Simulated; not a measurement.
# Sm2Se8Cd2, a composed functional: a self-consistent calculation at fixed positions

Program: an electronic-structure code (development build), plane waves with its own PAW datasets. The cell is a known structure type with other elements put in, then strained and with its atoms displaced. It was generated, and needn't be a real material.

## Input

Lengths are in Å, energies in eV and positions fractional. Keys for the starting density, mixing and convergence are left out.

```yaml
crystal:
  lattice:
    - [4.192828, 0.004089, 0.027948]
    - [2.088912, -7.707347, 0.029039]
    - [-0.072809, 0.021388, -11.036358]
  atoms:
    - { symbol: Sm, position: [0.008061, 0.985742, 0.983797] }
    - { symbol: Sm, position: [0.992063, 0.023316, 0.5005] }
    - { symbol: Se, position: [0.760923, 0.462403, 0.762536] }
    - { symbol: Se, position: [0.275839, 0.502255, 0.249828] }
    - { symbol: Cd, position: [0.453233, 0.066849, 0.780627] }
    - { symbol: Cd, position: [0.58431, 0.911066, 0.266634] }
    - { symbol: Se, position: [0.355364, 0.291463, 0.938016] }
    - { symbol: Se, position: [0.626292, 0.762464, 0.461758] }
    - { symbol: Se, position: [0.672621, 0.72977, 0.037194] }
    - { symbol: Se, position: [0.392232, 0.241203, 0.558577] }
    - { symbol: Se, position: [0.065837, 0.881677, 0.775155] }
    - { symbol: Se, position: [0.950211, 0.144661, 0.237645] }
kpoints:
  mp_grid: { grid: [5, 3, 2], shift: [0.0, 0.5, 0.0] }
magnetization:
  spin_polarized: false
scf:
  occupations: { method: fermi_dirac }
  lower_state_search: "off"
hamiltonian:
  pseudopotentials: { kind: paw }
  xc: { exchange: { rpw86: 0.34, slater: 0.66 }, correlation: pbe }
basis:
  ecutwfc: 420
```

## Result

- Free energy: -75650.5252 eV per cell, -6304.2104 eV per atom (its zero depends on the PAW datasets)
- Energy extrapolated to zero smearing: -75649.6313 eV per cell
- Valence electrons: 200
- k-points at the start of the run: 16
- Spin: not polarised

Electrons near each atom are the smooth valence density's integral over a sphere (radii in Å: Sm 1.40, Se 1.40, Cd 1.40). The spheres may overlap, only waves up to 11 Å⁻¹ are summed, and the values aren't ionic charges.

| Atom | Electrons |
|---|---|
| Sm 1 | 13.82 |
| Sm 2 | 13.68 |
| Se 3 | 14.49 |
| Se 4 | 14.45 |
| Cd 5 | 18.98 |
| Cd 6 | 18.75 |
| Se 7 | 14.80 |
| Se 8 | 14.92 |
| Se 9 | 14.79 |
| Se 10 | 14.91 |
| Se 11 | 15.22 |
| Se 12 | 14.83 |

Long-wave Fourier components of the smooth valence density, as its integral over the cell times exp(-iG·r), in electrons:

| h k l | d, Å | Re | Im |
|---|---|---|---|
| 0 0 1 | 11.036 | 6.35 | 5.27 |
| 0 1 0 | 7.709 | 47.8 | -3.08 |
| 0 1 -1 | 6.332 | -20.6 | -1.81 |
| 0 1 1 | 6.308 | 12.1 | 5.23 |
| 0 0 2 | 5.518 | -17.5 | 17.7 |
| 0 1 -2 | 4.495 | 5.07 | -2.72 |
| 0 1 2 | 4.479 | -2.15 | 15.3 |
| 1 0 0 | 4.048 | -16.9 | 4.65 |
| 1 1 0 | 4.044 | -19.0 | 1.98 |
| 0 2 0 | 3.855 | 11.5 | 10.4 |
| 1 0 -1 | 3.815 | -1.42 | -1.16 |
| 1 1 -1 | 3.814 | 1.40 | 0.81 |
| 1 0 1 | 3.786 | 13.7 | -2.67 |
| 1 1 1 | 3.780 | 2.14 | 3.77 |

This state isn't known to be the ground state.
